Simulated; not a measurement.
# Au2Cu2, a composed functional: a self-consistent calculation at fixed positions

Program: an electronic-structure code (development build), plane waves with its own PAW datasets. The cell is strained, with displaced atoms. It was generated, and needn't be a real material.

## Input

Lengths are in Å, energies in eV and positions fractional. Keys for the starting density, mixing and convergence are left out.

```yaml
crystal:
  lattice:
    - [5.650678, 0.025552, 0.012347]
    - [0.012776, 2.824925, -0.002838]
    - [0.008092, -0.00372, 3.715119]
  atoms:
    - { symbol: Au, position: [0.005426, 0.010757, 0.998508] }
    - { symbol: Au, position: [0.498082, 0.002082, 0.990625] }
    - { symbol: Cu, position: [0.24422, 0.503455, 0.491284] }
    - { symbol: Cu, position: [0.763967, 0.483231, 0.496504] }
kpoints:
  mp_grid: { grid: [3, 6, 5], shift: [0.0, 0.0, 0.5] }
magnetization:
  spin_polarized: false
scf:
  occupations: { method: fermi_dirac }
  lower_state_search: "off"
hamiltonian:
  pseudopotentials: { kind: paw }
  xc:
    exchange: { pbe: { weight: 1.0, kappa: 1.03, mu: 0.1695 } }
    correlation: pbe
basis:
  ecutwfc: 420
```

## Result

- Free energy: -39355.0668 eV per cell, -9838.7667 eV per atom (its zero depends on the PAW datasets)
- Energy extrapolated to zero smearing: -39355.0436 eV per cell
- Valence electrons: 76
- k-points at the start of the run: 46
- Spin: not polarised

Electrons near each atom are the smooth valence density's integral over a sphere (radii in Å: Au 1.40, Cu 1.40). The spheres may overlap, only waves up to 11 Å⁻¹ are summed, and the values aren't ionic charges.

| Atom | Electrons |
|---|---|
| Au 1 | 18.00 |
| Au 2 | 17.89 |
| Cu 3 | 18.52 |
| Cu 4 | 18.48 |

Long-wave Fourier components of the smooth valence density, as its integral over the cell times exp(-iG·r), in electrons:

| h k l | d, Å | Re | Im |
|---|---|---|---|
| 1 0 0 | 5.651 | 2.16 | -0.81 |
| 0 0 1 | 3.715 | -4.24 | -0.28 |
| 1 0 1 | 3.111 | -2.30 | -1.18 |
| 1 0 -1 | 3.098 | -1.35 | 0.13 |
| 2 0 0 | 2.825 | -5.96 | 0.96 |
| 0 1 0 | 2.825 | -6.13 | -2.08 |
| 1 1 0 | 2.536 | -0.02 | -0.99 |
| 1 -1 0 | 2.518 | -3.34 | 0.31 |
| 2 0 1 | 2.254 | 41.4 | -0.12 |
| 0 1 -1 | 2.251 | 41.5 | -1.17 |
| 0 1 1 | 2.246 | 41.4 | 1.88 |
| 2 0 -1 | 2.244 | 41.2 | -3.15 |
| 1 1 1 | 2.095 | 0.33 | -1.12 |
| 1 1 -1 | 2.094 | -0.45 | -0.38 |

This state isn't known to be the ground state.
